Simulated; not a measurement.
# CaTiO3, PBE: a self-consistent calculation at fixed positions

Program: an electronic-structure code (development build), plane waves with its own PAW datasets. The cell is strained, with displaced atoms. It was generated, and needn't be a real material.

## Input

Lengths are in Å, energies in eV and positions fractional. Keys for the starting density, mixing and convergence are left out.

```yaml
crystal:
  lattice:
    - [3.925365, 0.002814, -1.9e-05]
    - [0.002814, 3.917559, -0.033276]
    - [-1.9e-05, -0.033276, 3.916309]
  atoms:
    - { symbol: Ca, position: [0.978324, 0.017984, 0.025959] }
    - { symbol: Ti, position: [0.49513, 0.510269, 0.491094] }
    - { symbol: O, position: [0.99954, 0.520096, 0.506569] }
    - { symbol: O, position: [0.480649, 0.012436, 0.512932] }
    - { symbol: O, position: [0.509147, 0.495245, 0.001858] }
kpoints:
  mp_grid: { grid: [5, 5, 5], shift: [0.5, 0.0, 0.0] }
magnetization:
  spin_polarized: false
scf:
  occupations: { method: fermi_dirac }
  lower_state_search: "off"
hamiltonian:
  pseudopotentials: { kind: paw }
  xc: pbe
basis:
  ecutwfc: 420
```

## Result

- Free energy: -6026.7542 eV per cell, -1205.3508 eV per atom (its zero depends on the PAW datasets)
- Energy extrapolated to zero smearing: -6026.7542 eV per cell
- Valence electrons: 40
- k-points at the start of the run: 63
- Spin: not polarised

Electrons near each atom are the smooth valence density's integral over a sphere (radii in Å: Ca 1.40, Ti 1.40, O 0.95). The spheres may overlap, only waves up to 11 Å⁻¹ are summed, and the values aren't ionic charges.

| Atom | Electrons |
|---|---|
| Ca 1 | 8.33 |
| Ti 2 | 11.99 |
| O 3 | 5.71 |
| O 4 | 5.71 |
| O 5 | 5.72 |

Long-wave Fourier components of the smooth valence density, as the integral over the cell of the density times exp(-iG·r), in electrons:

| h k l | d, Å | Re | Im |
|---|---|---|---|
| 1 0 0 | 3.925 | -6.96 | 0.35 |
| 0 1 0 | 3.917 | -6.94 | -0.12 |
| 0 0 1 | 3.916 | -7.00 | -1.02 |
| 0 1 -1 | 2.793 | 7.62 | -1.12 |
| 1 1 0 | 2.775 | 7.67 | 0.12 |
| 1 0 1 | 2.772 | 7.62 | 1.09 |
| 1 0 -1 | 2.772 | 7.32 | 2.25 |
| 1 -1 0 | 2.771 | 7.54 | 0.15 |
| 0 1 1 | 2.746 | 7.37 | -1.58 |
| 1 1 -1 | 2.277 | 9.32 | 1.39 |
| 1 -1 1 | 2.275 | 9.40 | -0.10 |
| 1 1 1 | 2.251 | 9.19 | -1.57 |
| 1 -1 -1 | 2.249 | 8.72 | 2.78 |
| 2 0 0 | 1.963 | 16.7 | 1.60 |

This state isn't known to be the ground state.
